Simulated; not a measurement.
# C3AsH4, PBE: a self-consistent calculation at fixed positions

Program: an electronic-structure code (development build), plane waves with its own PAW datasets. The system is an isolated atom, molecule or cluster in a periodic box.

## Input

Lengths are in Å, energies in eV and positions fractional. Keys for the starting density, mixing and convergence are left out.

```yaml
crystal:
  lattice:
    - [13.569146, 0.0, 0.0]
    - [0.0, 11.995949, 0.0]
    - [0.0, 0.0, 11.818088]
  atoms:
    - { symbol: C, position: [0.538535635, 0.424178908, 0.480295426], spin: 1.0 }
    - { symbol: C, position: [0.484128811, 0.519379452, 0.45912268], spin: 0.0 }
    - { symbol: As, position: [0.419001329, 0.636684329, 0.442682588], spin: 0.0 }
    - { symbol: C, position: [0.631761495, 0.439396545, 0.546981682], spin: 0.0 }
    - { symbol: H, position: [0.322591404, 0.635818397, 0.369576374], spin: 0.0 }
    - { symbol: H, position: [0.677408596, 0.363315671, 0.534191389], spin: 0.0 }
    - { symbol: H, position: [0.61109449, 0.441065073, 0.630423626], spin: 0.0 }
    - { symbol: H, position: [0.671133952, 0.503418876, 0.516058578], spin: 0.0 }
kpoints:
  mp_grid: { grid: [1, 1, 1], shift: [0.0, 0.0, 0.0] }
magnetization:
  spin_polarized: true
scf:
  occupations: { method: fermi_dirac }
hamiltonian:
  pseudopotentials: { kind: paw }
  xc: pbe
basis:
  ecutwfc: 420
```

## Result

- Free energy: -5666.9874 eV per cell, -708.3734 eV per atom (its zero depends on the PAW datasets)
- Energy extrapolated to zero smearing: -5666.9843 eV per cell
- Valence electrons: 31
- k-points at the start of the run: 1
- Spin: collinear
- Total spin moment of the cell: about 1.0 μB

Electrons near each atom are the smooth valence density's integral over a sphere (radii in Å: C 1.06, As 1.40, H 0.66). The spheres may overlap, only waves up to 11 Å⁻¹ are summed, and the values aren't ionic charges. The spin moments are the program's own, from other spheres that don't overlap.

| Atom | Electrons | Spin moment, μB |
|---|---|---|
| C 1 | 4.11 | 0.18 |
| C 2 | 4.25 | -0.05 |
| As 3 | 14.59 | 0.05 |
| C 4 | 4.77 | 0.00 |
| H 5 | 0.65 | -0.01 |
| H 6 | 0.85 | 0.00 |
| H 7 | 0.95 | 0.01 |
| H 8 | 0.99 | 0.01 |

Long-wave Fourier components of the smooth valence density, as the integral over the cell of the density times exp(-iG·r), in electrons:

| h k l | d, Å | Re | Im |
|---|---|---|---|
| 1 0 0 | 13.569 | -25.2 | -2.27 |
| 0 1 0 | 11.996 | -23.5 | 7.88 |
| 0 0 1 | 11.818 | -28.1 | -5.17 |
| 1 1 0 | 8.987 | 27.2 | -6.78 |
| 1 -1 0 | 8.987 | 10.9 | 7.10 |
| 1 0 1 | 8.912 | 18.5 | 6.54 |
| 1 0 -1 | 8.912 | 27.4 | -2.88 |
| 0 1 1 | 8.419 | 26.2 | -3.74 |
| 0 1 -1 | 8.419 | 16.4 | -10.1 |
| 1 1 1 | 7.154 | -25.3 | 1.45 |
| 1 1 -1 | 7.154 | -24.1 | 10.9 |
| 1 -1 1 | 7.154 | -3.12 | -7.55 |
| 1 -1 -1 | 7.154 | -17.2 | -4.84 |
| 2 0 0 | 6.785 | 12.2 | 5.47 |

This state isn't known to be the ground state.
